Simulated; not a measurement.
# Na4Ag2Sb2, PBEsol with spin-orbit coupling: a self-consistent calculation at fixed positions

Program: an electronic-structure code (development build), plane waves with its own PAW datasets. The cell is strained, with displaced atoms. It was generated, and needn't be a real material.

## Input

Lengths are in Å, energies in eV and positions fractional. Keys for the starting density, mixing and convergence are left out.

```yaml
crystal:
  lattice:
    - [4.935444, 4.012011, -0.072419]
    - [4.783992, -3.833941, -0.114021]
    - [0.115833, -0.03039, -5.727647]
  atoms:
    - { symbol: Na, position: [0.698803, 0.964295, 0.754196] }
    - { symbol: Na, position: [0.323605, 0.032523, 0.23521] }
    - { symbol: Na, position: [0.978276, 0.650375, 0.256258] }
    - { symbol: Na, position: [0.056965, 0.281446, 0.74222] }
    - { symbol: Ag, position: [0.525221, 0.521046, 0.054543] }
    - { symbol: Ag, position: [0.499351, 0.515914, 0.503981] }
    - { symbol: Sb, position: [0.233485, 0.782546, 0.697106] }
    - { symbol: Sb, position: [0.760479, 0.20807, 0.247458] }
kpoints:
  mp_grid: { grid: [3, 3, 3], shift: [0.5, 0.0, 0.5] }
magnetization:
  noncollinear: true
  spin_orbit: true
scf:
  occupations: { method: fermi_dirac }
hamiltonian:
  pseudopotentials: { kind: paw_fr }
  xc: pbesol
basis:
  ecutwfc: 420
```

## Result

- Free energy: -33775.1158 eV per cell, -4221.8895 eV per atom (its zero depends on the PAW datasets)
- Energy extrapolated to zero smearing: -33775.1145 eV per cell
- Valence electrons: 104
- k-points at the start of the run: 14
- Spin: spinor wavefunctions, with every site's spin moment under 0.01 μB

Electrons near each atom are the smooth valence density's integral over a sphere (radii in Å: Na 1.40, Ag 1.40, Sb 1.40). The spheres may overlap, only waves up to 11 Å⁻¹ are summed, and the values aren't ionic charges.

| Atom | Electrons |
|---|---|
| Na 1 | 8.21 |
| Na 2 | 8.24 |
| Na 3 | 8.21 |
| Na 4 | 8.22 |
| Ag 5 | 18.19 |
| Ag 6 | 18.28 |
| Sb 7 | 13.28 |
| Sb 8 | 13.28 |

Long-wave Fourier components of the smooth valence density, as the integral over the cell of the density times exp(-iG·r), in electrons:

| h k l | d, Å | Re | Im |
|---|---|---|---|
| 1 0 0 | 6.216 | -22.4 | 1.37 |
| 0 1 0 | 5.990 | -18.2 | 2.91 |
| 0 0 1 | 5.724 | -4.72 | -5.89 |
| 1 1 0 | 4.854 | 37.1 | -5.46 |
| 1 0 1 | 4.245 | 12.3 | 11.5 |
| 0 1 1 | 4.209 | -9.18 | 3.45 |
| 1 0 -1 | 4.177 | -12.8 | 0.23 |
| 0 1 -1 | 4.071 | 11.5 | -10.1 |
| 1 -1 0 | 3.921 | 4.00 | 2.34 |
| 1 1 1 | 3.777 | -3.49 | -5.26 |
| 1 1 -1 | 3.632 | -5.77 | 0.42 |
| 1 -1 -1 | 3.252 | 22.5 | -2.98 |
| 1 -1 1 | 3.217 | -18.4 | 0.39 |
| 2 0 0 | 3.108 | 9.39 | -5.87 |

This state isn't known to be the ground state.
